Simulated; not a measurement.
# S2, r2SCAN: a self-consistent calculation at fixed positions

Program: an electronic-structure code (development build), plane waves with its own PAW datasets. The system is an isolated atom, molecule or cluster in a periodic box.

## Input

Lengths are in Å, energies in eV and positions fractional. Keys for the starting density, mixing and convergence are left out.

```yaml
crystal:
  lattice:
    - [11.628024, 0.0, 0.0]
    - [0.0, 10.749196, 0.0]
    - [0.0, 0.0, 10.434311]
  atoms:
    - { symbol: S, position: [0.934447, 0.167979, 0.059137] }
    - { symbol: S, position: [0.882314, 0.24635, 0.245643] }
kpoints:
  mp_grid: { grid: [1, 1, 1], shift: [0.0, 0.0, 0.0] }
magnetization:
  spin_polarized: false
scf:
  occupations: { method: fermi_dirac }
  lower_state_search: "off"
hamiltonian:
  pseudopotentials: { kind: paw }
  xc: r2scan
basis:
  ecutwfc: 500
```

## Result

- Free energy: -1808.9851 eV per cell, -904.4925 eV per atom (its zero depends on the PAW datasets)
- Energy extrapolated to zero smearing: -1808.8465 eV per cell
- Valence electrons: 12
- k-points at the start of the run: 1
- Spin: not polarised

Electrons near each atom are the smooth valence density's integral over a sphere (radii in Å: S 1.32). The spheres may overlap, only waves up to 11 Å⁻¹ are summed, and the values aren't ionic charges.

| Atom | Electrons |
|---|---|
| S 1 | 4.94 |
| S 2 | 4.94 |

Long-wave Fourier components of the smooth valence density, as its integral over the cell times exp(-iG·r), in electrons:

| h k l | d, Å | Re | Im |
|---|---|---|---|
| 1 0 0 | 11.628 | 9.34 | 6.06 |
| 0 1 0 | 10.749 | 2.88 | -10.5 |
| 0 0 1 | 10.434 | 5.37 | -7.64 |
| 1 1 0 | 7.893 | 7.82 | -6.94 |
| 1 -1 0 | 7.893 | -2.92 | 9.21 |
| 1 0 1 | 7.766 | 8.88 | -3.57 |
| 1 0 -1 | 7.766 | 0.29 | 7.75 |
| 0 1 1 | 7.487 | -4.50 | -5.47 |
| 0 1 -1 | 7.487 | 9.20 | -3.30 |
| 1 1 1 | 6.295 | -0.87 | -7.67 |
| 1 1 -1 | 6.295 | 8.34 | 1.97 |
| 1 -1 1 | 6.295 | 5.81 | 7.62 |
| 1 -1 -1 | 6.295 | -5.18 | 1.64 |
| 2 0 0 | 5.814 | 3.63 | 8.14 |

This state isn't known to be the ground state.
